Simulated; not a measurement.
# Hg3Tl, PBE: a self-consistent calculation at fixed positions

Program: an electronic-structure code (development build), plane waves with its own PAW datasets. The cell is strained, with displaced atoms. It was generated, and needn't be a real material.

## Input

Lengths are in Å, energies in eV and positions fractional. Keys for the starting density, mixing and convergence are left out.

```yaml
crystal:
  lattice:
    - [4.643095, -0.055163, 0.019625]
    - [-0.055163, 4.677462, -0.046464]
    - [0.019625, -0.046464, 4.628672]
  atoms:
    - { symbol: Hg, position: [0.994049, 0.496524, 0.481046] }
    - { symbol: Hg, position: [0.492876, 0.016556, 0.487889] }
    - { symbol: Hg, position: [0.522278, 0.52077, 0.034177] }
    - { symbol: Tl, position: [0.981758, 0.925212, 0.029503] }
kpoints:
  mp_grid: { grid: [4, 4, 4], shift: [0.5, 0.5, 0.0] }
magnetization:
  spin_polarized: false
scf:
  occupations: { method: fermi_dirac }
  lower_state_search: "off"
hamiltonian:
  pseudopotentials: { kind: paw }
  xc: pbe
basis:
  ecutwfc: 420
```

## Result

- Free energy: -52884.0980 eV per cell, -13221.0245 eV per atom (its zero depends on the PAW datasets)
- Energy extrapolated to zero smearing: -52884.0725 eV per cell
- Valence electrons: 73
- k-points at the start of the run: 32
- Spin: not polarised

Electrons near each atom are the smooth valence density's integral over a sphere (radii in Å: Hg 1.40, Tl 1.40). The spheres may overlap, only waves up to 11 Å⁻¹ are summed, and the values aren't ionic charges.

| Atom | Electrons |
|---|---|
| Hg 1 | 18.56 |
| Hg 2 | 18.54 |
| Hg 3 | 18.57 |
| Tl 4 | 11.29 |

Long-wave Fourier components of the smooth valence density, as its integral over the cell times exp(-iG·r), in electrons:

| h k l | d, Å | Re | Im |
|---|---|---|---|
| 0 1 0 | 4.676 | -7.51 | 4.47 |
| 1 0 0 | 4.642 | -6.41 | 3.24 |
| 0 0 1 | 4.628 | -6.89 | -8.36 |
| 1 -1 0 | 3.334 | -6.22 | -5.01 |
| 0 1 -1 | 3.322 | -7.26 | 4.61 |
| 1 0 1 | 3.291 | -4.98 | 3.65 |
| 1 0 -1 | 3.264 | -6.10 | 1.89 |
| 0 1 1 | 3.257 | -5.48 | 8.85 |
| 1 1 0 | 3.256 | -7.52 | 0.56 |
| 1 -1 1 | 2.731 | 39.1 | -1.61 |
| 1 -1 -1 | 2.680 | 39.4 | 0.93 |
| 1 1 -1 | 2.673 | 37.9 | 1.33 |
| 1 1 1 | 2.653 | 37.5 | -0.73 |
| 0 2 0 | 2.338 | 31.4 | -0.08 |

This state isn't known to be the ground state.
